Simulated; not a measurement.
# N2Rh4, revPBE0: a self-consistent calculation at fixed positions

Program: an electronic-structure code (development build), plane waves with its own PAW datasets. The cell is a known structure type with other elements put in, then strained and with its atoms displaced. It was generated, and needn't be a real material.

## Input

Lengths are in Å, energies in eV and positions fractional. Keys for the starting density, mixing and convergence are left out.

```yaml
crystal:
  lattice:
    - [2.771819, 0.001153, -0.000607]
    - [0.001997, 4.800441, 0.001242]
    - [-0.00097, 0.001146, 4.428008]
  atoms:
    - { symbol: "N", position: [0.932203, 0.028181, 0.032688], spin: 0.0 }
    - { symbol: "N", position: [0.58399, 0.510169, 0.477934], spin: 0.0 }
    - { symbol: Rh, position: [0.897543, 0.342047, 0.22174], spin: 1.0 }
    - { symbol: Rh, position: [0.504415, 0.160807, 0.692095], spin: 1.0 }
    - { symbol: Rh, position: [0.067493, 0.638718, 0.736939], spin: 1.0 }
    - { symbol: Rh, position: [0.51966, 0.852431, 0.273574], spin: 1.0 }
kpoints:
  mp_grid: { grid: [4, 2, 2], shift: [0, 0, 0] }
magnetization:
  spin_polarized: true
scf:
  occupations: { method: cold, width: 0.0236 }
hamiltonian:
  pseudopotentials: { kind: paw }
  xc: revpbe0
basis:
  ecutwfc: 420
```

## Result

The hybrid ran on the mesh above. Its free energy and density were then corrected to a 6×4×4 mesh, by adding the change that a revPBE run showed between the two meshes.

- Free energy: -26394.4076 eV per cell, -4399.0679 eV per atom (its zero depends on the PAW datasets)
- Valence electrons: 78
- k-points at the start of the run: 12
- Spin: collinear
- Total spin moment of the cell: about 0.1 μB

Electrons near each atom are the smooth valence density's integral over a sphere (radii in Å: N 1.02, Rh 1.40). The spheres may overlap, only waves up to 11 Å⁻¹ are summed, and the values aren't ionic charges. The spin moments are the program's own, from other spheres that don't overlap.

| Atom | Electrons | Spin moment, μB |
|---|---|---|
| N 1 | 5.47 | 0.03 |
| N 2 | 5.84 | 0.01 |
| Rh 3 | 18.12 | 0.02 |
| Rh 4 | 17.09 | 0.06 |
| Rh 5 | 17.15 | 0.05 |
| Rh 6 | 17.55 | 0.02 |

Long-wave Fourier components of the smooth valence density, as its integral over the cell times exp(-iG·r), in electrons:

| h k l | d, Å | Re | Im |
|---|---|---|---|
| 0 1 0 | 4.800 | -0.85 | -2.16 |
| 0 0 1 | 4.428 | -5.61 | -1.90 |
| 0 1 1 | 3.256 | 2.86 | -3.65 |
| 0 1 -1 | 3.254 | 3.07 | 1.41 |
| 1 0 0 | 2.772 | -2.61 | 6.27 |
| 1 1 0 | 2.401 | -7.27 | 0.16 |
| 0 2 0 | 2.400 | -5.96 | -1.30 |
| 1 -1 0 | 2.400 | -20.3 | -0.18 |
| 1 0 -1 | 2.350 | -0.44 | -0.62 |
| 1 0 1 | 2.349 | 18.8 | 1.96 |
| 0 0 2 | 2.214 | -23.7 | -7.29 |
| 1 1 -1 | 2.111 | 27.8 | 0.09 |
| 1 1 1 | 2.111 | -22.5 | -3.19 |
| 0 2 1 | 2.111 | 27.3 | 2.63 |

This state isn't known to be the ground state.
